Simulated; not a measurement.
# Ti2Zr4O8, a composed functional: a self-consistent calculation at fixed positions

Program: an electronic-structure code (development build), plane waves with its own PAW datasets. The cell is a known structure type with other elements put in, at an estimated volume. It was generated, and needn't be a real material.

## Input

Lengths are in Å, energies in eV and positions fractional. Keys for the starting density, mixing and convergence are left out.

```yaml
crystal:
  lattice:
    - [0.0, 4.513713, 4.513713]
    - [4.513713, 0.0, 4.513713]
    - [4.513713, 4.513713, 0.0]
  atoms:
    - { symbol: Ti, position: [0.125, 0.125, 0.125] }
    - { symbol: Ti, position: [0.875, 0.875, 0.875] }
    - { symbol: Zr, position: [0.5, 0.5, 0.5] }
    - { symbol: Zr, position: [0.0, 0.5, 0.5] }
    - { symbol: Zr, position: [0.5, 0.5, 0.0] }
    - { symbol: Zr, position: [0.5, 0.0, 0.5] }
    - { symbol: O, position: [0.2611, 0.2611, 0.2611] }
    - { symbol: O, position: [0.2833, 0.7389, 0.7389] }
    - { symbol: O, position: [0.2611, 0.2611, 0.7167] }
    - { symbol: O, position: [0.7389, 0.2833, 0.7389] }
    - { symbol: O, position: [0.7167, 0.2611, 0.2611] }
    - { symbol: O, position: [0.7389, 0.7389, 0.7389] }
    - { symbol: O, position: [0.2611, 0.7167, 0.2611] }
    - { symbol: O, position: [0.7389, 0.7389, 0.2833] }
kpoints:
  mp_grid: { grid: [4, 4, 4], shift: [0.0, 0.0, 0.0] }
magnetization:
  spin_polarized: false
scf:
  occupations: { method: fermi_dirac }
  lower_state_search: "off"
hamiltonian:
  pseudopotentials: { kind: paw }
  xc: { exchange: { rpw86: 0.69, b88: 0.31 }, correlation: lyp }
basis:
  ecutwfc: 420
```

## Result

- Free energy: -26486.2548 eV per cell, -1891.8753 eV per atom (its zero depends on the PAW datasets)
- Energy extrapolated to zero smearing: -26486.0173 eV per cell
- Valence electrons: 120
- k-points at the start of the run: 8
- Spin: not polarised

Electrons near each atom are the smooth valence density's integral over a sphere (radii in Å: Ti 1.40, Zr 1.40, O 0.95). The spheres may overlap, only waves up to 11 Å⁻¹ are summed, and the values aren't ionic charges.

| Atom | Electrons |
|---|---|
| Ti 1 | 10.93 |
| Ti 2 | 10.93 |
| Zr 3 | 10.44 |
| Zr 4 | 10.44 |
| Zr 5 | 10.44 |
| Zr 6 | 10.44 |
| O 7 | 5.80 |
| O 8 | 5.80 |
| O 9 | 5.80 |
| O 10 | 5.80 |
| O 11 | 5.80 |
| O 12 | 5.80 |
| O 13 | 5.80 |
| O 14 | 5.80 |

Long-wave Fourier components of the smooth valence density, as its integral over the cell times exp(-iG·r), in electrons:

| h k l | d, Å | Re | Im |
|---|---|---|---|
| 0 0 1 | 5.212 | -8.95 | 0.00 |
| 0 1 0 | 5.212 | -8.95 | 0.00 |
| 1 0 0 | 5.212 | -8.95 | 0.00 |
| 1 1 1 | 5.212 | 8.95 | 0.00 |
| 1 2 1 | 3.192 | -16.0 | 0.00 |
| 2 1 1 | 3.192 | -16.0 | 0.00 |
| 0 1 -1 | 3.192 | 16.0 | 0.00 |
| 1 0 -1 | 3.192 | 16.0 | 0.00 |
| 1 1 2 | 3.192 | -16.0 | 0.00 |
| 1 -1 0 | 3.192 | 16.0 | 0.00 |
| 0 1 2 | 2.722 | -19.1 | 0.00 |
| 0 2 1 | 2.722 | -19.1 | 0.00 |
| 1 0 2 | 2.722 | -19.1 | 0.00 |
| 1 1 -1 | 2.722 | 19.1 | 0.00 |

This state isn't known to be the ground state.
